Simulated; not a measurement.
# NS2Cl6Sb, r2SCAN: a self-consistent calculation at fixed positions

Program: an electronic-structure code (development build), plane waves with its own PAW datasets. The cell is strained, with displaced atoms. It was generated, and needn't be a real material.

## Input

Lengths are in Å, energies in eV and positions fractional. Keys for the starting density, mixing and convergence are left out.

```yaml
crystal:
  lattice:
    - [-0.033831, -0.060386, 7.224324]
    - [4.639657, -4.041809, 3.623976]
    - [4.671852, 4.039902, -3.668472]
  atoms:
    - { symbol: "N", position: [0.992964, 0.509039, 0.490339] }
    - { symbol: S, position: [0.174697, 0.31995, 0.682329] }
    - { symbol: S, position: [0.804295, 0.686456, 0.305454] }
    - { symbol: Cl, position: [0.297178, 0.702846, 0.298373] }
    - { symbol: Cl, position: [0.717746, 0.296442, 0.7175] }
    - { symbol: Sb, position: [0.001268, 0.010567, 0.002705] }
    - { symbol: Cl, position: [0.239397, 0.182395, 0.180786] }
    - { symbol: Cl, position: [0.229853, 0.828264, 0.813775] }
    - { symbol: Cl, position: [0.765619, 0.182315, 0.17947] }
    - { symbol: Cl, position: [0.765677, 0.820541, 0.827356] }
kpoints:
  mp_grid: { grid: [4, 3, 3], shift: [0.5, 0.5, 0.0] }
magnetization:
  spin_polarized: false
scf:
  occupations: { method: gaussian, width: 0.1679 }
  lower_state_search: "off"
hamiltonian:
  pseudopotentials: { kind: paw }
  xc: r2scan
basis:
  ecutwfc: 500
```

## Result

- Free energy: -15201.2034 eV per cell, -1520.1203 eV per atom (its zero depends on the PAW datasets)
- Energy extrapolated to zero smearing: -15201.2034 eV per cell
- Valence electrons: 74
- k-points at the start of the run: 18
- Spin: not polarised

Electrons near each atom are the smooth valence density's integral over a sphere (radii in Å: N 1.02, S 1.32, Cl 1.28, Sb 1.40). The spheres may overlap, only waves up to 11 Å⁻¹ are summed, and the values aren't ionic charges.

| Atom | Electrons |
|---|---|
| N 1 | 5.43 |
| S 2 | 5.71 |
| S 3 | 5.95 |
| Cl 4 | 6.20 |
| Cl 5 | 6.27 |
| Sb 6 | 13.21 |
| Cl 7 | 6.24 |
| Cl 8 | 6.21 |
| Cl 9 | 6.23 |
| Cl 10 | 6.20 |

Long-wave Fourier components of the smooth valence density, as its integral over the cell times exp(-iG·r), in electrons:

| h k l | d, Å | Re | Im |
|---|---|---|---|
| 0 1 0 | 6.078 | 11.1 | -0.71 |
| 0 0 1 | 6.075 | 11.7 | -0.46 |
| 1 0 -1 | 5.734 | 11.3 | 0.16 |
| 1 1 0 | 5.681 | 11.2 | -1.73 |
| 1 1 -1 | 5.413 | 18.0 | -0.95 |
| 1 0 0 | 5.323 | 19.3 | 0.43 |
| 0 1 1 | 4.656 | 20.5 | -0.95 |
| 0 1 -1 | 4.010 | 20.1 | -1.47 |
| 2 1 -1 | 3.612 | 11.1 | -0.31 |
| 1 0 -2 | 3.542 | 12.8 | 0.27 |
| 1 2 0 | 3.518 | 12.2 | -1.51 |
| 1 -1 -1 | 3.517 | 12.6 | 0.93 |
| 1 1 1 | 3.492 | 12.6 | 0.00 |
| 1 1 -2 | 3.307 | 3.27 | 0.16 |

This state isn't known to be the ground state.
